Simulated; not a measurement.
# PdPtF6, a composed functional: a self-consistent calculation at fixed positions

Program: an electronic-structure code (development build), plane waves with its own PAW datasets. The cell is disordered. It was generated, and needn't be a real material.

## Input

Lengths are in Å, energies in eV and positions fractional. Keys for the starting density, mixing and convergence are left out.

```yaml
crystal:
  lattice:
    - [5.441875, -0.965013, -0.498622]
    - [0.806523, 4.489236, 0.113306]
    - [-1.314246, 1.29543, 4.570197]
  atoms:
    - { symbol: Pd, position: [0.862321, 0.304755, 0.257203] }
    - { symbol: Pt, position: [0.043776, 0.880706, 0.922216] }
    - { symbol: F, position: [0.453081, 0.529103, 0.299498] }
    - { symbol: F, position: [0.30724, 0.74416, 0.547109] }
    - { symbol: F, position: [0.510075, 0.884551, 0.92099] }
    - { symbol: F, position: [0.295697, 0.322674, 0.765458] }
    - { symbol: F, position: [0.61848, 0.245044, 0.700627] }
    - { symbol: F, position: [0.501408, 0.958635, 0.309855] }
kpoints:
  mp_grid: { grid: [4, 4, 4], shift: [0.0, 0.5, 0.5] }
magnetization:
  spin_polarized: false
scf:
  occupations: { method: fermi_dirac, width: 0.0158 }
  lower_state_search: "off"
hamiltonian:
  pseudopotentials: { kind: paw }
  xc: { exchange: { b88: 0.12, rpbe: 0.88 }, correlation: pbe }
basis:
  ecutwfc: 420
```

## Result

- Free energy: -24362.0557 eV per cell, -3045.2570 eV per atom (its zero depends on the PAW datasets)
- Energy extrapolated to zero smearing: -24362.0481 eV per cell
- Valence electrons: 78
- k-points at the start of the run: 32
- Spin: not polarised

Electrons near each atom are the smooth valence density's integral over a sphere (radii in Å: Pd 1.40, Pt 1.40, F 0.96). The spheres may overlap, only waves up to 11 Å⁻¹ are summed, and the values aren't ionic charges.

| Atom | Electrons |
|---|---|
| Pd 1 | 16.59 |
| Pt 2 | 16.25 |
| F 3 | 6.47 |
| F 4 | 6.43 |
| F 5 | 6.46 |
| F 6 | 6.47 |
| F 7 | 6.46 |
| F 8 | 6.46 |

Long-wave Fourier components of the smooth valence density, as the integral over the cell of the density times exp(-iG·r), in electrons:

| h k l | d, Å | Re | Im |
|---|---|---|---|
| 1 0 0 | 5.082 | -3.73 | -1.71 |
| 0 1 0 | 4.412 | 7.06 | -2.87 |
| 0 0 1 | 4.388 | 5.64 | -2.66 |
| 1 0 -1 | 4.278 | -1.12 | 2.03 |
| 0 1 1 | 3.604 | 4.96 | 14.7 |
| 1 1 0 | 3.514 | 17.7 | -3.45 |
| 1 -1 -1 | 3.356 | -3.65 | -20.8 |
| 1 -1 0 | 3.175 | -13.0 | 1.67 |
| 1 1 -1 | 2.849 | 16.0 | 5.35 |
| 1 0 1 | 2.809 | 21.1 | -0.07 |
| 0 1 -1 | 2.777 | 14.5 | -2.06 |
| 2 0 -1 | 2.724 | -5.10 | -1.99 |
| 1 1 1 | 2.648 | -18.5 | 0.09 |
| 2 0 0 | 2.541 | 12.6 | 8.09 |

This state isn't known to be the ground state.
